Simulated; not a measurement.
# F2O2KMo, a composed functional: a self-consistent calculation at fixed positions

Program: an electronic-structure code (development build), plane waves with its own PAW datasets. The cell is a known structure type with other elements put in, at an estimated volume. It was generated, and needn't be a real material.

## Input

Lengths are in Å, energies in eV and positions fractional. Keys for the starting density, mixing and convergence are left out.

```yaml
crystal:
  lattice:
    - [1.24595875, -3.80637853, 0.0]
    - [0.0, 2.10711039, -3.40602883]
    - [5.19124052, 3.80637853, 0.0]
  atoms:
    - { symbol: F, position: [0.356, 0.644, 0.068] }
    - { symbol: F, position: [0.644, 0.356, 0.932] }
    - { symbol: O, position: [0.102, 0.898, 0.306] }
    - { symbol: O, position: [0.898, 0.102, 0.694] }
    - { symbol: K, position: [0.5, 0.5, 0.5] }
    - { symbol: Mo, position: [0.0, 0.0, 0.0] }
kpoints:
  mp_grid: { grid: [5, 5, 3], shift: [0.5, 0.5, 0.5] }
magnetization:
  spin_polarized: false
scf:
  occupations: { method: fermi_dirac }
  lower_state_search: "off"
hamiltonian:
  pseudopotentials: { kind: paw }
  xc:
    exchange: { pbe: { weight: 1.0, kappa: 1.11, mu: 0.1147 } }
    correlation: { pbe: { weight: 1.0, beta: 0.0517 } }
basis:
  ecutwfc: 420
```

## Result

- Free energy: -9122.4116 eV per cell, -1520.4019 eV per atom (its zero depends on the PAW datasets)
- Energy extrapolated to zero smearing: -9122.3758 eV per cell
- Valence electrons: 49
- k-points at the start of the run: 24
- Spin: not polarised

Electrons near each atom are the smooth valence density's integral over a sphere (radii in Å: F 0.96, O 0.95, K 1.40, Mo 1.40). The spheres may overlap, only waves up to 11 Å⁻¹ are summed, and the values aren't ionic charges.

| Atom | Electrons |
|---|---|
| F 1 | 6.65 |
| F 2 | 6.65 |
| O 3 | 5.63 |
| O 4 | 5.63 |
| K 5 | 7.95 |
| Mo 6 | 12.87 |

Long-wave Fourier components of the smooth valence density, as its integral over the cell times exp(-iG·r), in electrons:

| h k l | d, Å | Re | Im |
|---|---|---|---|
| 0 0 1 | 6.008 | 12.0 | 0.00 |
| 1 0 0 | 3.406 | 3.39 | 0.00 |
| 1 -1 -1 | 3.406 | 3.39 | 0.00 |
| 0 1 0 | 3.406 | 3.39 | 0.00 |
| 1 -1 0 | 3.237 | 13.5 | 0.00 |
| 0 1 1 | 3.237 | 13.5 | 0.00 |
| 1 0 -1 | 3.237 | 13.5 | 0.00 |
| 0 0 2 | 3.004 | 12.8 | 0.00 |
| 1 0 1 | 2.748 | -4.68 | 0.00 |
| 1 -1 -2 | 2.748 | -4.68 | 0.00 |
| 0 1 -1 | 2.748 | -4.68 | 0.00 |
| 0 1 2 | 2.499 | -3.95 | 0.00 |
| 1 -1 1 | 2.499 | -3.95 | 0.00 |
| 1 0 -2 | 2.499 | -3.95 | 0.00 |

This state isn't known to be the ground state.
